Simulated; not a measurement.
# WP, a composed functional: a self-consistent calculation at fixed positions

Program: an electronic-structure code (development build), plane waves with its own PAW datasets. The cell is a known structure type with other elements put in, at an estimated volume. It was generated, and needn't be a real material.

## Input

Lengths are in Å, energies in eV and positions fractional. Keys for the starting density, mixing and convergence are left out.

```yaml
crystal:
  lattice:
    - [3.277526, 0.0, 0.0]
    - [-1.638763, 2.838423, 0.0]
    - [0.0, 0.0, 3.198822]
  atoms:
    - { symbol: W, position: [0.0, 0.0, 0.0] }
    - { symbol: P, position: [0.66667, 0.33333, 0.5] }
kpoints:
  mp_grid: { grid: [6, 6, 6], shift: [0.0, 0.0, 0.5] }
magnetization:
  spin_polarized: false
scf:
  occupations: { method: methfessel_paxton, width: 0.2932 }
  lower_state_search: "off"
hamiltonian:
  pseudopotentials: { kind: paw }
  xc: { exchange: { rpw86: 0.11, slater: 0.89 }, correlation: lyp }
basis:
  ecutwfc: 420
```

## Result

- Free energy: -10795.4887 eV per cell, -5397.7443 eV per atom (its zero depends on the PAW datasets)
- Energy extrapolated to zero smearing: -10795.4870 eV per cell
- Valence electrons: 19
- k-points at the start of the run: 21
- Spin: not polarised

Electrons near each atom are the smooth valence density's integral over a sphere (radii in Å: W 1.40, P 1.39). The spheres may overlap, only waves up to 11 Å⁻¹ are summed, and the values aren't ionic charges.

| Atom | Electrons |
|---|---|
| W 1 | 12.68 |
| P 2 | 5.23 |

Long-wave Fourier components of the smooth valence density, as the integral over the cell of the density times exp(-iG·r), in electrons:

| h k l | d, Å | Re | Im |
|---|---|---|---|
| 0 0 1 | 3.199 | 5.86 | 0.00 |
| 0 1 0 | 2.838 | 6.06 | -1.34 |
| 1 0 0 | 2.838 | 6.06 | 1.34 |
| 1 -1 0 | 2.838 | 6.06 | -1.34 |
| 0 1 1 | 2.123 | 4.61 | 0.45 |
| 0 1 -1 | 2.123 | 4.61 | 0.45 |
| 1 0 1 | 2.123 | 4.61 | -0.45 |
| 1 0 -1 | 2.123 | 4.61 | -0.45 |
| 1 -1 1 | 2.123 | 4.61 | 0.45 |
| 1 -1 -1 | 2.123 | 4.61 | 0.45 |
| 1 1 0 | 1.639 | 2.31 | 0.00 |
| 1 -2 0 | 1.639 | 2.31 | 0.00 |
| 2 -1 0 | 1.639 | 2.31 | 0.00 |
| 0 0 2 | 1.599 | 2.00 | 0.00 |

This state isn't known to be the ground state.
